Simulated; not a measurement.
# Ba4Sb4Zn2, PBE: a self-consistent calculation at fixed positions

Program: an electronic-structure code (development build), plane waves with its own PAW datasets. The cell is strained, with displaced atoms. It was generated, and needn't be a real material.

## Input

Lengths are in Å, energies in eV and positions fractional. Keys for the starting density, mixing and convergence are left out.

```yaml
crystal:
  lattice:
    - [0.012026, -0.014744, 7.050967]
    - [7.053759, -3.570602, 3.545312]
    - [7.07748, 3.640848, -3.520892]
  atoms:
    - { symbol: Ba, position: [0.28552, 0.069909, 0.660681], spin: 0.1 }
    - { symbol: Ba, position: [0.726515, 0.937737, 0.349889], spin: 0.1 }
    - { symbol: Ba, position: [0.213386, 0.65819, 0.060267], spin: 0.1 }
    - { symbol: Ba, position: [0.808598, 0.329224, 0.919669], spin: 0.1 }
    - { symbol: Sb, position: [0.239802, 0.856807, 0.368157], spin: 0.1 }
    - { symbol: Sb, position: [0.733084, 0.166215, 0.614177], spin: 0.1 }
    - { symbol: Sb, position: [0.184315, 0.410456, 0.787109], spin: 0.1 }
    - { symbol: Sb, position: [0.771868, 0.595768, 0.156007], spin: 0.1 }
    - { symbol: Zn, position: [0.273076, 0.517573, 0.495679], spin: 0.1 }
    - { symbol: Zn, position: [0.764444, 0.494382, 0.503439], spin: 0.1 }
kpoints:
  mp_grid: { grid: [4, 3, 3], shift: [0.0, 0.0, 0.0] }
magnetization:
  spin_polarized: true
scf:
  occupations: { method: fermi_dirac, width: 0.0211 }
hamiltonian:
  pseudopotentials: { kind: paw }
  xc: pbe
basis:
  ecutwfc: 420
total_charge: 1.0
```

## Result

- Free energy: -56390.1206 eV per cell, -5639.0121 eV per atom (its zero depends on the PAW datasets)
- Energy extrapolated to zero smearing: -56390.1166 eV per cell
- Valence electrons: 123
- k-points at the start of the run: 19
- Spin: collinear, with every site's spin moment under 0.01 μB

Electrons near each atom are the smooth valence density's integral over a sphere (radii in Å: Ba 1.40, Sb 1.40, Zn 1.40). The spheres may overlap, only waves up to 11 Å⁻¹ are summed, and the values aren't ionic charges.

| Atom | Electrons |
|---|---|
| Ba 1 | 7.35 |
| Ba 2 | 7.34 |
| Ba 3 | 7.33 |
| Ba 4 | 7.37 |
| Sb 5 | 13.15 |
| Sb 6 | 13.14 |
| Sb 7 | 13.18 |
| Sb 8 | 13.07 |
| Zn 9 | 11.15 |
| Zn 10 | 11.19 |

Long-wave Fourier components of the smooth valence density, as its integral over the cell times exp(-iG·r), in electrons:

| h k l | d, Å | Re | Im |
|---|---|---|---|
| 0 1 1 | 7.065 | 27.1 | -0.09 |
| 0 0 1 | 6.439 | -25.2 | 1.92 |
| 0 1 0 | 6.387 | -22.9 | -0.45 |
| 1 1 0 | 6.318 | 5.41 | -2.23 |
| 1 0 -1 | 6.300 | -1.12 | 0.01 |
| 1 1 -1 | 5.047 | -0.63 | -0.05 |
| 1 0 0 | 5.026 | 6.97 | 0.77 |
| 1 0 -2 | 4.116 | -22.9 | 3.47 |
| 1 1 1 | 4.114 | -22.1 | -7.88 |
| 1 2 0 | 4.098 | 20.0 | 2.24 |
| 1 -1 -1 | 4.077 | 23.9 | 3.32 |
| 0 1 2 | 3.959 | -20.4 | 8.19 |
| 0 2 1 | 3.923 | -19.3 | -3.78 |
| 1 2 1 | 3.923 | 5.28 | 0.90 |

This state isn't known to be the ground state.
